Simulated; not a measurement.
# YPd2Si2, r2SCAN with spin-orbit coupling: a self-consistent calculation at fixed positions

Program: an electronic-structure code (development build), plane waves with its own PAW datasets. The cell is strained, with displaced atoms. It was generated, and needn't be a real material.

## Input

Lengths are in Å, energies in eV and positions fractional. Keys for the starting density, mixing and convergence are left out.

```yaml
crystal:
  lattice:
    - [0.002647, 4.200433, 0.019258]
    - [4.209613, 0.002647, 0.016559]
    - [2.086375, 2.078566, -4.992579]
  atoms:
    - { symbol: "Y", position: [0.957671, 0.993702, 0.024149] }
    - { symbol: Pd, position: [0.780611, 0.300683, 0.477844] }
    - { symbol: Pd, position: [0.206951, 0.734852, 0.506053] }
    - { symbol: Si, position: [0.365347, 0.375801, 0.259786] }
    - { symbol: Si, position: [0.664987, 0.63643, 0.775673] }
kpoints:
  mp_grid: { grid: [5, 5, 4], shift: [0.5, 0.0, 0.0] }
magnetization:
  noncollinear: true
  spin_orbit: true
scf:
  occupations: { method: fermi_dirac }
hamiltonian:
  pseudopotentials: { kind: paw_fr }
  xc: r2scan
basis:
  ecutwfc: 500
```

## Result

- Free energy: -19093.7984 eV per cell, -3818.7597 eV per atom (its zero depends on the PAW datasets)
- Energy extrapolated to zero smearing: -19093.7619 eV per cell
- Valence electrons: 55
- k-points at the start of the run: 51
- Spin: spinor wavefunctions, with every site's spin moment under 0.01 μB

Electrons near each atom are the smooth valence density's integral over a sphere (radii in Å: Y 1.40, Pd 1.40, Si 1.40). The spheres may overlap, only waves up to 11 Å⁻¹ are summed, and the values aren't ionic charges.

| Atom | Electrons |
|---|---|
| Y 1 | 8.78 |
| Pd 2 | 17.61 |
| Pd 3 | 17.67 |
| Si 4 | 3.79 |
| Si 5 | 3.68 |

Long-wave Fourier components of the smooth valence density, as its integral over the cell times exp(-iG·r), in electrons:

| h k l | d, Å | Re | Im |
|---|---|---|---|
| 0 0 1 | 5.010 | -22.2 | -2.80 |
| 0 1 0 | 3.892 | -1.55 | 1.01 |
| 1 0 0 | 3.886 | 10.6 | 2.27 |
| 0 1 1 | 3.870 | 7.03 | -0.51 |
| 1 0 1 | 3.861 | -0.35 | 1.07 |
| 1 1 1 | 2.975 | -14.8 | 0.75 |
| 1 -1 0 | 2.971 | -15.9 | -2.47 |
| 0 1 -1 | 2.627 | 11.2 | -0.08 |
| 1 0 -1 | 2.626 | -1.52 | 1.89 |
| 0 1 2 | 2.607 | 4.32 | -1.33 |
| 1 0 2 | 2.603 | 5.97 | -0.20 |
| 1 1 0 | 2.572 | 22.1 | 0.02 |
| 1 -1 -1 | 2.557 | 23.8 | 3.59 |
| 1 -1 1 | 2.555 | 24.1 | 4.30 |

This state isn't known to be the ground state.
